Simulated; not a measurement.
# ReF6K2, r2SCAN: a self-consistent calculation at fixed positions

Program: an electronic-structure code (development build), plane waves with its own PAW datasets. The cell is strained, with displaced atoms. It was generated, and needn't be a real material.

## Input

Lengths are in Å, energies in eV and positions fractional. Keys for the starting density, mixing and convergence are left out.

```yaml
crystal:
  lattice:
    - [2.892534, 5.10372, -0.006474]
    - [-2.981602, 5.155144, -0.001069]
    - [-0.004211, -0.003393, 4.58116]
  atoms:
    - { symbol: Re, position: [0.993672, 0.013237, 0.988183] }
    - { symbol: F, position: [0.32668, 0.84517, 0.248866] }
    - { symbol: F, position: [0.825157, 0.321057, 0.223296] }
    - { symbol: F, position: [0.843308, 0.824808, 0.229098] }
    - { symbol: F, position: [0.172953, 0.153973, 0.784718] }
    - { symbol: F, position: [0.162967, 0.671048, 0.74999] }
    - { symbol: F, position: [0.656031, 0.166771, 0.773938] }
    - { symbol: K, position: [0.345268, 0.299431, 0.299159] }
    - { symbol: K, position: [0.672234, 0.651454, 0.709017] }
kpoints:
  mp_grid: { grid: [4, 4, 4], shift: [0.0, 0.0, 0.0] }
magnetization:
  spin_polarized: false
scf:
  occupations: { method: fermi_dirac }
  lower_state_search: "off"
hamiltonian:
  pseudopotentials: { kind: paw }
  xc: r2scan
basis:
  ecutwfc: 500
```

## Result

- Free energy: -18829.7592 eV per cell, -2092.1955 eV per atom (its zero depends on the PAW datasets)
- Energy extrapolated to zero smearing: -18829.5623 eV per cell
- Valence electrons: 75
- k-points at the start of the run: 36
- Spin: not polarised

Electrons near each atom are the smooth valence density's integral over a sphere (radii in Å: Re 1.40, F 0.96, K 1.40). The spheres may overlap, only waves up to 11 Å⁻¹ are summed, and the values aren't ionic charges.

| Atom | Electrons |
|---|---|
| Re 1 | 13.94 |
| F 2 | 6.71 |
| F 3 | 6.76 |
| F 4 | 6.71 |
| F 5 | 6.77 |
| F 6 | 6.71 |
| F 7 | 6.74 |
| K 8 | 7.82 |
| K 9 | 7.81 |

Long-wave Fourier components of the smooth valence density, as the integral over the cell of the density times exp(-iG·r), in electrons:

| h k l | d, Å | Re | Im |
|---|---|---|---|
| 0 1 0 | 5.136 | 13.0 | -1.78 |
| 1 1 0 | 5.129 | 11.1 | -0.72 |
| 1 0 0 | 5.059 | 10.6 | 0.36 |
| 0 0 1 | 4.581 | 11.5 | 0.78 |
| 0 1 1 | 3.420 | 11.3 | -3.25 |
| 1 1 -1 | 3.419 | 11.5 | -1.97 |
| 0 1 -1 | 3.417 | 11.5 | -1.27 |
| 1 1 1 | 3.414 | 9.87 | 0.07 |
| 1 0 -1 | 3.400 | 10.7 | 1.08 |
| 1 0 1 | 3.392 | 12.2 | 2.10 |
| 1 2 0 | 2.978 | 6.77 | -0.60 |
| 1 -1 0 | 2.937 | 6.58 | -3.49 |
| 2 1 0 | 2.933 | 6.89 | 1.10 |
| 0 2 0 | 2.568 | -13.1 | -3.31 |

This state isn't known to be the ground state.
